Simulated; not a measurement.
# La3Ga7Ni2, LDA: a self-consistent calculation at fixed positions

Program: an electronic-structure code (development build), plane waves with its own PAW datasets. The cell is a known structure type with other elements put in, at an estimated volume. It was generated, and needn't be a real material.

## Input

Lengths are in Å, energies in eV and positions fractional. Keys for the starting density, mixing and convergence are left out.

```yaml
crystal:
  lattice:
    - [4.294939, 0.0, 0.0]
    - [2.14747, -12.912889, 0.0]
    - [0.0, 0.0, -4.304296]
  atoms:
    - { symbol: La, position: [0.1845, 0.631, 0.0] }
    - { symbol: La, position: [0.8155, 0.369, 0.0] }
    - { symbol: Ga, position: [0.0907, 0.8186, 0.5] }
    - { symbol: Ga, position: [0.9093, 0.1814, 0.5] }
    - { symbol: La, position: [0.5, 0.0, 0.5] }
    - { symbol: Ga, position: [0.0, 0.0, 0.0] }
    - { symbol: Ga, position: [0.2822, 0.4356, 0.5] }
    - { symbol: Ga, position: [0.7178, 0.5644, 0.5] }
    - { symbol: Ga, position: [0.4095, 0.181, 0.0] }
    - { symbol: Ga, position: [0.5905, 0.819, 0.0] }
    - { symbol: Ni, position: [0.3717, 0.2566, 0.5] }
    - { symbol: Ni, position: [0.6283, 0.7434, 0.5] }
kpoints:
  mp_grid: { grid: [4, 2, 4], shift: [0.5, 0.5, 0.0] }
magnetization:
  spin_polarized: false
scf:
  occupations: { method: fermi_dirac }
  lower_state_search: "off"
hamiltonian:
  pseudopotentials: { kind: paw }
  xc: lda
basis:
  ecutwfc: 420
```

## Result

- Free energy: -55731.1351 eV per cell, -4644.2613 eV per atom (its zero depends on the PAW datasets)
- Energy extrapolated to zero smearing: -55730.9996 eV per cell
- Valence electrons: 160
- k-points at the start of the run: 12
- Spin: not polarised

Electrons near each atom are the smooth valence density's integral over a sphere (radii in Å: La 1.40, Ga 1.40, Ni 1.38). The spheres may overlap, only waves up to 11 Å⁻¹ are summed, and the values aren't ionic charges.

| Atom | Electrons |
|---|---|
| La 1 | 8.23 |
| La 2 | 8.23 |
| Ga 3 | 12.18 |
| Ga 4 | 12.18 |
| La 5 | 8.40 |
| Ga 6 | 12.02 |
| Ga 7 | 12.21 |
| Ga 8 | 12.21 |
| Ga 9 | 12.14 |
| Ga 10 | 12.14 |
| Ni 11 | 17.97 |
| Ni 12 | 17.97 |

Long-wave Fourier components of the smooth valence density, as its integral over the cell times exp(-iG·r), in electrons:

| h k l | d, Å | Re | Im |
|---|---|---|---|
| 0 1 0 | 12.913 | 5.44 | 0.00 |
| 0 2 0 | 6.456 | -28.8 | 0.00 |
| 0 3 0 | 4.304 | -17.3 | 0.00 |
| 0 0 1 | 4.304 | -35.7 | 0.00 |
| 1 0 0 | 4.237 | -16.6 | 0.00 |
| 1 1 0 | 4.237 | -16.6 | 0.00 |
| 0 1 1 | 4.083 | 16.7 | 0.00 |
| 0 1 -1 | 4.083 | 16.7 | 0.00 |
| 1 2 0 | 3.843 | 28.1 | 0.00 |
| 1 -1 0 | 3.843 | 28.1 | 0.00 |
| 0 2 1 | 3.581 | 19.7 | 0.00 |
| 0 2 -1 | 3.581 | 19.7 | 0.00 |
| 1 3 0 | 3.302 | 14.8 | 0.00 |
| 1 -2 0 | 3.302 | 14.8 | 0.00 |

This state isn't known to be the ground state.
